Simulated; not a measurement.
# TiGaCo2, a composed functional: a self-consistent calculation at fixed positions

Program: an electronic-structure code (development build), plane waves with its own PAW datasets. The cell is strained, with displaced atoms. It was generated, and needn't be a real material.

## Input

Lengths are in Å, energies in eV and positions fractional. Keys for the starting density, mixing and convergence are left out.

```yaml
crystal:
  lattice:
    - [0.024408, 2.996558, 2.929261]
    - [3.179449, -0.056674, 3.010342]
    - [3.050399, 2.948589, 0.072376]
  atoms:
    - { symbol: Ti, position: [0.535925, 0.490628, 0.516573] }
    - { symbol: Ga, position: [0.984931, 0.009094, 0.995557] }
    - { symbol: Co, position: [0.20705, 0.258668, 0.275426] }
    - { symbol: Co, position: [0.767331, 0.793132, 0.708116] }
kpoints:
  mp_grid: { grid: [5, 5, 5], shift: [0.5, 0.0, 0.5] }
magnetization:
  spin_polarized: false
scf:
  occupations: { method: gaussian, width: 0.0336 }
  lower_state_search: "off"
hamiltonian:
  pseudopotentials: { kind: paw }
  xc: { exchange: r2scan, correlation: pbesol }
basis:
  ecutwfc: 500
```

## Result

- Free energy: -16575.4192 eV per cell, -4143.8548 eV per atom (its zero depends on the PAW datasets)
- Energy extrapolated to zero smearing: -16575.4181 eV per cell
- Valence electrons: 59
- k-points at the start of the run: 63
- Spin: not polarised

Electrons near each atom are the smooth valence density's integral over a sphere (radii in Å: Ti 1.40, Ga 1.40, Co 1.39). The spheres may overlap, only waves up to 11 Å⁻¹ are summed, and the values aren't ionic charges.

| Atom | Electrons |
|---|---|
| Ti 1 | 11.02 |
| Ga 2 | 12.36 |
| Co 3 | 16.87 |
| Co 4 | 16.80 |

Long-wave Fourier components of the smooth valence density, as the integral over the cell of the density times exp(-iG·r), in electrons:

| h k l | d, Å | Re | Im |
|---|---|---|---|
| 0 1 0 | 3.576 | 4.64 | -1.56 |
| 1 1 1 | 3.491 | -0.35 | 2.91 |
| 1 0 0 | 3.451 | 7.01 | 3.17 |
| 0 0 1 | 3.381 | -3.88 | 0.81 |
| 0 1 1 | 3.098 | -8.71 | 2.24 |
| 1 0 1 | 3.000 | -9.18 | -4.63 |
| 1 1 0 | 2.931 | -7.80 | 1.11 |
| 1 -1 0 | 2.193 | 32.4 | 4.59 |
| 1 2 1 | 2.185 | 32.4 | -4.94 |
| 1 1 2 | 2.119 | 31.9 | -0.79 |
| 0 1 -1 | 2.098 | 30.6 | -3.81 |
| 2 1 1 | 2.095 | 30.6 | -0.29 |
| 1 0 -1 | 2.077 | 30.2 | 0.40 |
| 0 2 1 | 1.899 | 2.12 | -0.60 |

This state isn't known to be the ground state. Spin polarisation was switched off, and a magnetic state may lie much lower.
